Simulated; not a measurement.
# Hg6S4Br4, a composed functional: a self-consistent calculation at fixed positions

Program: an electronic-structure code (development build), plane waves with its own PAW datasets. The cell is a known structure type with other elements put in, at an estimated volume. It was generated, and needn't be a real material.

## Input

Lengths are in Å, energies in eV and positions fractional. Keys for the starting density, mixing and convergence are left out.

```yaml
crystal:
  lattice:
    - [-4.629804, 4.629804, 4.629804]
    - [4.629804, -4.629804, 4.629804]
    - [4.629804, 4.629804, -4.629804]
  atoms:
    - { symbol: Hg, position: [0.25, 0.5529, 0.3029] }
    - { symbol: Hg, position: [0.75, 0.9471, 0.1971] }
    - { symbol: Hg, position: [0.3029, 0.25, 0.5529] }
    - { symbol: Hg, position: [0.1971, 0.75, 0.9471] }
    - { symbol: Hg, position: [0.5529, 0.3029, 0.25] }
    - { symbol: Hg, position: [0.9471, 0.1971, 0.75] }
    - { symbol: S, position: [0.5356, 0.5356, 0.5356] }
    - { symbol: S, position: [0.5, 0.0, 0.9644] }
    - { symbol: S, position: [0.9644, 0.5, 0.0] }
    - { symbol: S, position: [0.0, 0.9644, 0.5] }
    - { symbol: Br, position: [0.0202, 0.0202, 0.0202] }
    - { symbol: Br, position: [0.5, 0.0, 0.4798] }
    - { symbol: Br, position: [0.4798, 0.5, 0.0] }
    - { symbol: Br, position: [0.0, 0.4798, 0.5] }
kpoints:
  mp_grid: { grid: [3, 3, 3], shift: [0.0, 0.0, 0.0] }
magnetization:
  spin_polarized: false
scf:
  occupations: { method: fermi_dirac, width: 0.0165 }
  lower_state_search: "off"
hamiltonian:
  pseudopotentials: { kind: paw }
  xc: { exchange: r2scan, correlation: pbe }
basis:
  ecutwfc: 500
```

## Result

- Free energy: -97755.4478 eV per cell, -6982.5320 eV per atom (its zero depends on the PAW datasets)
- Energy extrapolated to zero smearing: -97755.4478 eV per cell
- Valence electrons: 172
- k-points at the start of the run: 4
- Spin: not polarised

Electrons near each atom are the smooth valence density's integral over a sphere (radii in Å: Hg 1.40, S 1.32, Br 1.40). The spheres may overlap, only waves up to 11 Å⁻¹ are summed, and the values aren't ionic charges.

| Atom | Electrons |
|---|---|
| Hg 1 | 18.48 |
| Hg 2 | 18.48 |
| Hg 3 | 18.48 |
| Hg 4 | 18.48 |
| Hg 5 | 18.48 |
| Hg 6 | 18.48 |
| S 7 | 5.26 |
| S 8 | 5.26 |
| S 9 | 5.26 |
| S 10 | 5.26 |
| Br 11 | 6.10 |
| Br 12 | 6.10 |
| Br 13 | 6.10 |
| Br 14 | 6.10 |

Long-wave Fourier components of the smooth valence density, as the integral over the cell of the density times exp(-iG·r), in electrons:

| h k l | d, Å | Re | Im |
|---|---|---|---|
| 0 0 1 | 6.548 | 0.00 | -21.3 |
| 0 1 0 | 6.548 | 0.00 | -21.3 |
| 0 1 -1 | 6.548 | 0.00 | 21.3 |
| 1 0 0 | 6.548 | 0.00 | -21.3 |
| 1 0 -1 | 6.548 | 0.00 | -21.3 |
| 1 -1 0 | 6.548 | 0.00 | 21.3 |
| 1 1 -1 | 4.630 | -22.4 | 0.00 |
| 1 -1 1 | 4.630 | -22.4 | 0.00 |
| 1 -1 -1 | 4.630 | -22.4 | 0.00 |
| 0 1 1 | 3.780 | 17.4 | 34.6 |
| 0 1 -2 | 3.780 | 17.4 | 34.6 |
| 0 2 -1 | 3.780 | -17.4 | 34.6 |
| 1 0 1 | 3.780 | 17.4 | 34.6 |
| 1 0 -2 | 3.780 | -17.4 | -34.6 |

This state isn't known to be the ground state.
